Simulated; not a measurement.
# ZrInNi2, PBE: a self-consistent calculation at fixed positions

Program: an electronic-structure code (development build), plane waves with its own PAW datasets. The cell is a known structure type with other elements put in, at an estimated volume. It was generated, and needn't be a real material.

## Input

Lengths are in Å, energies in eV and positions fractional. Keys for the starting density, mixing and convergence are left out.

```yaml
crystal:
  lattice:
    - [0.0, 3.171261, 3.171261]
    - [3.171261, 0.0, 3.171261]
    - [3.171261, 3.171261, 0.0]
  atoms:
    - { symbol: Zr, position: [0.5, 0.5, 0.5] }
    - { symbol: In, position: [0.0, 0.0, 0.0] }
    - { symbol: Ni, position: [0.25, 0.25, 0.25] }
    - { symbol: Ni, position: [0.75, 0.75, 0.75] }
kpoints:
  mp_grid: { grid: [5, 5, 5], shift: [0.0, 0.0, 0.0] }
magnetization:
  spin_polarized: false
scf:
  occupations: { method: fermi_dirac }
  lower_state_search: "off"
hamiltonian:
  pseudopotentials: { kind: paw }
  xc: pbe
basis:
  ecutwfc: 420
```

## Result

- Free energy: -21462.8461 eV per cell, -5365.7115 eV per atom (its zero depends on the PAW datasets)
- Energy extrapolated to zero smearing: -21462.7888 eV per cell
- Valence electrons: 61
- k-points at the start of the run: 10
- Spin: not polarised

Electrons near each atom are the smooth valence density's integral over a sphere (radii in Å: Zr 1.40, In 1.40, Ni 1.38). The spheres may overlap, only waves up to 11 Å⁻¹ are summed, and the values aren't ionic charges.

| Atom | Electrons |
|---|---|
| Zr 1 | 10.07 |
| In 2 | 11.69 |
| Ni 3 | 17.72 |
| Ni 4 | 17.72 |

Long-wave Fourier components of the smooth valence density, as its integral over the cell times exp(-iG·r), in electrons:

| h k l | d, Å | Re | Im |
|---|---|---|---|
| 1 1 1 | 3.662 | 1.60 | 0.00 |
| 0 1 0 | 3.662 | 1.60 | 0.00 |
| 1 0 0 | 3.662 | 1.60 | 0.00 |
| 0 0 1 | 3.662 | 1.60 | 0.00 |
| 0 1 1 | 3.171 | -13.8 | 0.00 |
| 1 0 1 | 3.171 | -13.8 | 0.00 |
| 1 1 0 | 3.171 | -13.8 | 0.00 |
| 1 1 2 | 2.242 | 32.3 | 0.00 |
| 1 2 1 | 2.242 | 32.3 | 0.00 |
| 1 -1 0 | 2.242 | 32.3 | 0.00 |
| 2 1 1 | 2.242 | 32.3 | 0.00 |
| 0 1 -1 | 2.242 | 32.3 | 0.00 |
| 1 0 -1 | 2.242 | 32.3 | 0.00 |
| 0 2 1 | 1.912 | 1.55 | 0.00 |

This state isn't known to be the ground state.
